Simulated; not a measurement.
# Sn2H8, a composed functional: a self-consistent calculation at fixed positions

Program: an electronic-structure code (development build), plane waves with its own PAW datasets. The cell matches entry 2104156 of the Crystallography Open Database, at 0.969 times its volume per atom.

## Input

Lengths are in Å, energies in eV and positions fractional. Keys for the starting density, mixing and convergence are left out.

```yaml
crystal:
  lattice:
    - [4.39048517, 2.24980256, 0.0]
    - [4.39048517, -2.24980256, 0.0]
    - [4.23890659, 0.0, -7.55729907]
  atoms:
    - { symbol: Sn, position: [0.9258, 0.0742, 0.75] }
    - { symbol: Sn, position: [0.0742, 0.9258, 0.25] }
    - { symbol: H, position: [0.9698, 0.6776, 0.8035] }
    - { symbol: H, position: [0.3224, 0.0302, 0.6965] }
    - { symbol: H, position: [0.0302, 0.3224, 0.1965] }
    - { symbol: H, position: [0.6776, 0.9698, 0.3035] }
    - { symbol: H, position: [0.7493, 0.3209, 0.5765] }
    - { symbol: H, position: [0.6791, 0.2507, 0.9235] }
    - { symbol: H, position: [0.2507, 0.6791, 0.4235] }
    - { symbol: H, position: [0.3209, 0.7493, 0.0765] }
kpoints:
  mp_grid: { grid: [5, 5, 3], shift: [0.5, 0.5, 0.0] }
magnetization:
  spin_polarized: false
scf:
  occupations: { method: fermi_dirac }
  lower_state_search: "off"
hamiltonian:
  pseudopotentials: { kind: paw }
  xc: { exchange: r2scan, correlation: pbe }
basis:
  ecutwfc: 500
```

## Result

- Free energy: -12202.4861 eV per cell, -1220.2486 eV per atom (its zero depends on the PAW datasets)
- Energy extrapolated to zero smearing: -12202.4861 eV per cell
- Valence electrons: 36
- k-points at the start of the run: 24
- Spin: not polarised

Electrons near each atom are the smooth valence density's integral over a sphere (radii in Å: Sn 1.40, H 0.66). The spheres may overlap, only waves up to 11 Å⁻¹ are summed, and the values aren't ionic charges.

| Atom | Electrons |
|---|---|
| Sn 1 | 12.63 |
| Sn 2 | 12.63 |
| H 3 | 0.67 |
| H 4 | 0.67 |
| H 5 | 0.67 |
| H 6 | 0.67 |
| H 7 | 0.68 |
| H 8 | 0.68 |
| H 9 | 0.68 |
| H 10 | 0.68 |

Long-wave Fourier components of the smooth valence density, as its integral over the cell times exp(-iG·r), in electrons:

| h k l | d, Å | Re | Im |
|---|---|---|---|
| 0 1 0 | 3.880 | 17.6 | 0.00 |
| 1 0 0 | 3.880 | 17.6 | 0.00 |
| 0 1 1 | 3.862 | 8.95 | 0.00 |
| 1 0 1 | 3.862 | -8.95 | 0.00 |
| 1 1 0 | 3.829 | 20.4 | 0.00 |
| 0 0 2 | 3.779 | -20.0 | 0.00 |
| 1 1 2 | 3.763 | -18.8 | 0.00 |
| 0 1 -1 | 3.149 | -8.05 | 0.00 |
| 1 0 -1 | 3.149 | 8.05 | 0.00 |
| 0 1 2 | 3.121 | -16.9 | 0.00 |
| 1 0 2 | 3.121 | -16.9 | 0.00 |
| 1 2 1 | 2.428 | 10.2 | 0.00 |
| 2 1 1 | 2.428 | -10.2 | 0.00 |
| 0 1 -2 | 2.423 | -11.9 | 0.00 |

This state isn't known to be the ground state.
